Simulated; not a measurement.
# Cl2O2In2, r2SCAN: a self-consistent calculation at fixed positions

Program: an electronic-structure code (development build), plane waves with its own PAW datasets. The cell is a known structure type with other elements put in, then strained and with its atoms displaced. It was generated, and needn't be a real material.

## Input

Lengths are in Å, energies in eV and positions fractional. Keys for the starting density, mixing and convergence are left out.

```yaml
crystal:
  lattice:
    - [3.530857, 0.011875, 0.099417]
    - [0.01059, 3.046678, 0.076597]
    - [0.212363, 0.183463, 7.591722]
  atoms:
    - { symbol: Cl, position: [0.979734, 0.530692, 0.109011] }
    - { symbol: Cl, position: [0.467514, 0.017057, 0.896918] }
    - { symbol: O, position: [0.01826, 0.987189, 0.979577] }
    - { symbol: O, position: [0.50175, 0.52819, 0.017402] }
    - { symbol: In, position: [0.975559, 0.014397, 0.331936] }
    - { symbol: In, position: [0.479562, 0.502471, 0.670646] }
kpoints:
  mp_grid: { grid: [5, 6, 3], shift: [0.0, 0.5, 0.5] }
magnetization:
  spin_polarized: false
scf:
  occupations: { method: fermi_dirac, width: 0.0112 }
  lower_state_search: "off"
hamiltonian:
  pseudopotentials: { kind: paw }
  xc: r2scan
basis:
  ecutwfc: 500
```

## Result

- Free energy: -14506.4725 eV per cell, -2417.7454 eV per atom (its zero depends on the PAW datasets)
- Energy extrapolated to zero smearing: -14506.4719 eV per cell
- Valence electrons: 52
- k-points at the start of the run: 45
- Spin: not polarised

Electrons near each atom are the smooth valence density's integral over a sphere (radii in Å: Cl 1.28, O 0.95, In 1.40). The spheres may overlap, only waves up to 11 Å⁻¹ are summed, and the values aren't ionic charges.

| Atom | Electrons |
|---|---|
| Cl 1 | 7.43 |
| Cl 2 | 7.61 |
| O 3 | 6.03 |
| O 4 | 5.97 |
| In 5 | 11.77 |
| In 6 | 11.76 |

Long-wave Fourier components of the smooth valence density, as the integral over the cell of the density times exp(-iG·r), in electrons:

| h k l | d, Å | Re | Im |
|---|---|---|---|
| 0 0 1 | 7.576 | 9.62 | 0.01 |
| 0 0 2 | 3.788 | 1.96 | 0.23 |
| 1 0 0 | 3.527 | -0.02 | -0.53 |
| 1 0 1 | 3.268 | 2.61 | -18.4 |
| 1 0 -1 | 3.131 | -2.92 | 16.2 |
| 0 1 0 | 3.044 | -0.01 | 0.78 |
| 0 1 1 | 2.874 | -0.05 | -6.15 |
| 0 1 -1 | 2.778 | 0.04 | 8.92 |
| 1 0 2 | 2.656 | -0.69 | 7.27 |
| 0 0 3 | 2.525 | 17.5 | 0.01 |
| 1 0 -2 | 2.512 | 0.54 | -7.99 |
| 0 1 2 | 2.432 | 1.69 | 17.8 |
| 0 1 -2 | 2.318 | -0.90 | -14.6 |
| 1 1 0 | 2.310 | 14.3 | 0.20 |

This state isn't known to be the ground state.
